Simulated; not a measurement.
# ClRh3B2, PBE: a self-consistent calculation at fixed positions

Program: an electronic-structure code (development build), plane waves with its own PAW datasets. The cell is a known structure type with other elements put in, then strained and with its atoms displaced. It was generated, and needn't be a real material.

## Input

Lengths are in Å, energies in eV and positions fractional. Keys for the starting density, mixing and convergence are left out.

```yaml
crystal:
  lattice:
    - [5.466287, 0.212824, -0.217337]
    - [-2.548832, 4.691537, -0.096011]
    - [-0.110797, -0.120486, 2.746598]
  atoms:
    - { symbol: Cl, position: [0.993365, 0.003674, 0.018349] }
    - { symbol: Rh, position: [0.50665, 0.005937, 0.534287] }
    - { symbol: Rh, position: [0.504788, 0.49722, 0.488042] }
    - { symbol: Rh, position: [0.001504, 0.494868, 0.50309] }
    - { symbol: B, position: [0.328993, 0.658662, 0.997919] }
    - { symbol: B, position: [0.670458, 0.33086, 0.010866] }
kpoints:
  mp_grid: { grid: [4, 4, 7], shift: [0.5, 0.0, 0.5] }
magnetization:
  spin_polarized: false
scf:
  occupations: { method: fermi_dirac }
  lower_state_search: "off"
hamiltonian:
  pseudopotentials: { kind: paw }
  xc: pbe
basis:
  ecutwfc: 420
```

## Result

- Free energy: -20598.2021 eV per cell, -3433.0337 eV per atom (its zero depends on the PAW datasets)
- Energy extrapolated to zero smearing: -20598.1233 eV per cell
- Valence electrons: 64
- k-points at the start of the run: 56
- Spin: not polarised

Electrons near each atom are the smooth valence density's integral over a sphere (radii in Å: Cl 1.28, Rh 1.40, B 1.15). The spheres may overlap, only waves up to 11 Å⁻¹ are summed, and the values aren't ionic charges.

| Atom | Electrons |
|---|---|
| Cl 1 | 6.10 |
| Rh 2 | 16.72 |
| Rh 3 | 16.88 |
| Rh 4 | 16.70 |
| B 5 | 3.38 |
| B 6 | 3.56 |

Long-wave Fourier components of the smooth valence density, as its integral over the cell times exp(-iG·r), in electrons:

| h k l | d, Å | Re | Im |
|---|---|---|---|
| 1 0 0 | 4.882 | -10.8 | 1.10 |
| 0 1 0 | 4.775 | -10.9 | -1.42 |
| 1 -1 0 | 4.588 | -10.7 | 0.36 |
| 1 1 0 | 2.838 | -4.53 | 0.62 |
| 0 0 1 | 2.733 | -23.8 | 1.15 |
| 2 -1 0 | 2.721 | -4.49 | 1.06 |
| 1 -2 0 | 2.665 | -4.50 | -0.31 |
| 1 0 -1 | 2.504 | 10.2 | 0.90 |
| 0 1 -1 | 2.461 | 10.4 | -1.47 |
| 2 0 0 | 2.441 | 27.5 | -1.25 |
| 0 2 0 | 2.387 | 26.9 | 0.03 |
| 1 -1 -1 | 2.373 | 9.72 | 3.03 |
| 1 -1 1 | 2.324 | 9.30 | -2.62 |
| 2 -2 0 | 2.294 | 25.5 | -1.18 |

This state isn't known to be the ground state.
